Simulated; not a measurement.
# Y3Ga3Mg3, PBE: a self-consistent calculation at fixed positions

Program: an electronic-structure code (development build), plane waves with its own PAW datasets. The cell is strained, with displaced atoms. It was generated, and needn't be a real material.

## Input

Lengths are in Å, energies in eV and positions fractional. Keys for the starting density, mixing and convergence are left out.

```yaml
crystal:
  lattice:
    - [3.752006, 6.047733, -0.068317]
    - [-3.698408, 6.016788, 0.241194]
    - [-0.188226, 0.060699, 4.390891]
  atoms:
    - { symbol: "Y", position: [0.580082, 0.394284, 0.427592] }
    - { symbol: "Y", position: [0.411428, 0.985003, 0.47805] }
    - { symbol: "Y", position: [0.992996, 0.566051, 0.445415] }
    - { symbol: Ga, position: [0.318267, 0.341273, 0.065027] }
    - { symbol: Ga, position: [0.593164, 0.689829, 0.988727] }
    - { symbol: Ga, position: [0.039292, 0.986402, 0.444842] }
    - { symbol: Mg, position: [0.274281, 0.748457, 0.991887] }
    - { symbol: Mg, position: [0.68695, 0.064636, 0.930301] }
    - { symbol: Mg, position: [0.980931, 0.24096, 0.916196] }
kpoints:
  mp_grid: { grid: [3, 3, 4], shift: [0.0, 0.5, 0.0] }
magnetization:
  spin_polarized: false
scf:
  occupations: { method: fermi_dirac }
  lower_state_search: "off"
hamiltonian:
  pseudopotentials: { kind: paw }
  xc: pbe
basis:
  ecutwfc: 420
```

## Result

- Free energy: -28667.4115 eV per cell, -3185.2679 eV per atom (its zero depends on the PAW datasets)
- Energy extrapolated to zero smearing: -28667.3544 eV per cell
- Valence electrons: 102
- k-points at the start of the run: 19
- Spin: not polarised

Electrons near each atom are the smooth valence density's integral over a sphere (radii in Å: Y 1.40, Ga 1.40, Mg 1.40). The spheres may overlap, only waves up to 11 Å⁻¹ are summed, and the values aren't ionic charges.

| Atom | Electrons |
|---|---|
| Y 1 | 9.01 |
| Y 2 | 9.01 |
| Y 3 | 8.80 |
| Ga 4 | 12.30 |
| Ga 5 | 12.33 |
| Ga 6 | 12.13 |
| Mg 7 | 9.38 |
| Mg 8 | 9.08 |
| Mg 9 | 9.05 |

Long-wave Fourier components of the smooth valence density, as its integral over the cell times exp(-iG·r), in electrons:

| h k l | d, Å | Re | Im |
|---|---|---|---|
| 1 0 0 | 6.356 | -5.89 | -6.69 |
| 0 1 0 | 6.297 | 3.37 | -2.57 |
| 1 1 0 | 6.030 | 6.84 | -5.42 |
| 0 0 1 | 4.378 | 12.4 | -5.98 |
| 0 1 1 | 3.750 | -7.66 | 4.79 |
| 1 -1 0 | 3.715 | 5.22 | 6.63 |
| 1 0 -1 | 3.706 | -7.21 | -2.03 |
| 1 1 1 | 3.592 | 2.28 | -0.80 |
| 2 1 0 | 3.551 | 9.42 | -3.07 |
| 1 2 0 | 3.521 | 22.0 | 0.51 |
| 1 0 1 | 3.513 | -21.0 | 0.77 |
| 1 1 -1 | 3.495 | -7.34 | -0.11 |
| 0 1 -1 | 3.457 | -7.92 | -5.30 |
| 2 0 0 | 3.178 | 11.8 | -6.52 |

This state isn't known to be the ground state.
